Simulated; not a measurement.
# CoN2C2S2, r2SCAN: a self-consistent calculation at fixed positions

Program: an electronic-structure code (development build), plane waves with its own PAW datasets. The cell is strained, with displaced atoms. It was generated, and needn't be a real material.

## Input

Lengths are in Å, energies in eV and positions fractional. Keys for the starting density, mixing and convergence are left out.

```yaml
crystal:
  lattice:
    - [0.017579, 3.625319, -0.061626]
    - [5.26513, -1.787511, 0.066662]
    - [1.687428, 0.106091, -5.819649]
  atoms:
    - { symbol: Co, position: [0.989643, 0.002239, 0.999587] }
    - { symbol: "N", position: [0.871956, 0.724323, 0.83179] }
    - { symbol: "N", position: [0.135725, 0.265797, 0.165405] }
    - { symbol: C, position: [0.763313, 0.52923, 0.775938] }
    - { symbol: C, position: [0.242293, 0.475708, 0.215901] }
    - { symbol: S, position: [0.629718, 0.246803, 0.7393] }
    - { symbol: S, position: [0.370548, 0.760851, 0.257203] }
kpoints:
  mp_grid: { grid: [5, 4, 3], shift: [0.0, 0.5, 0.5] }
magnetization:
  spin_polarized: true
scf:
  occupations: { method: fermi_dirac }
hamiltonian:
  pseudopotentials: { kind: paw }
  xc: r2scan
basis:
  ecutwfc: 500
```

## Result

- Free energy: -8214.7569 eV per cell, -1173.5367 eV per atom (its zero depends on the PAW datasets)
- Energy extrapolated to zero smearing: -8214.7542 eV per cell
- Valence electrons: 47
- k-points at the start of the run: 30
- Spin: collinear
- Total spin moment of the cell: about 3.0 μB

Electrons near each atom are the smooth valence density's integral over a sphere (radii in Å: Co 1.39, N 1.02, C 1.06, S 1.32). The spheres may overlap, only waves up to 11 Å⁻¹ are summed, and the values aren't ionic charges. The spin moments are the program's own, from other spheres that don't overlap.

| Atom | Electrons | Spin moment, μB |
|---|---|---|
| Co 1 | 16.56 | 2.35 |
| N 2 | 5.38 | 0.05 |
| N 3 | 5.26 | 0.06 |
| C 4 | 4.98 | -0.01 |
| C 5 | 4.71 | -0.01 |
| S 6 | 5.87 | 0.04 |
| S 7 | 5.82 | 0.04 |

Long-wave Fourier components of the smooth valence density, as its integral over the cell times exp(-iG·r), in electrons:

| h k l | d, Å | Re | Im |
|---|---|---|---|
| 0 0 1 | 5.829 | 20.6 | 0.12 |
| 0 1 0 | 5.075 | 7.91 | -0.17 |
| 0 1 1 | 4.478 | 12.7 | -0.60 |
| 1 -1 0 | 3.413 | 13.7 | 0.65 |
| 1 0 0 | 3.413 | 14.2 | 0.77 |
| 0 1 -1 | 3.397 | 12.7 | 0.16 |
| 1 0 1 | 3.117 | 2.34 | 0.83 |
| 1 -1 -1 | 3.025 | 2.66 | 1.18 |
| 0 0 2 | 2.914 | 0.27 | -0.29 |
| 0 1 2 | 2.889 | 10.0 | -0.27 |
| 1 -1 1 | 2.872 | 26.0 | 0.91 |
| 1 0 -1 | 2.798 | 25.6 | 0.34 |
| 0 2 1 | 2.600 | 12.4 | -0.44 |
| 0 2 0 | 2.538 | 5.20 | -0.60 |

This state isn't known to be the ground state.
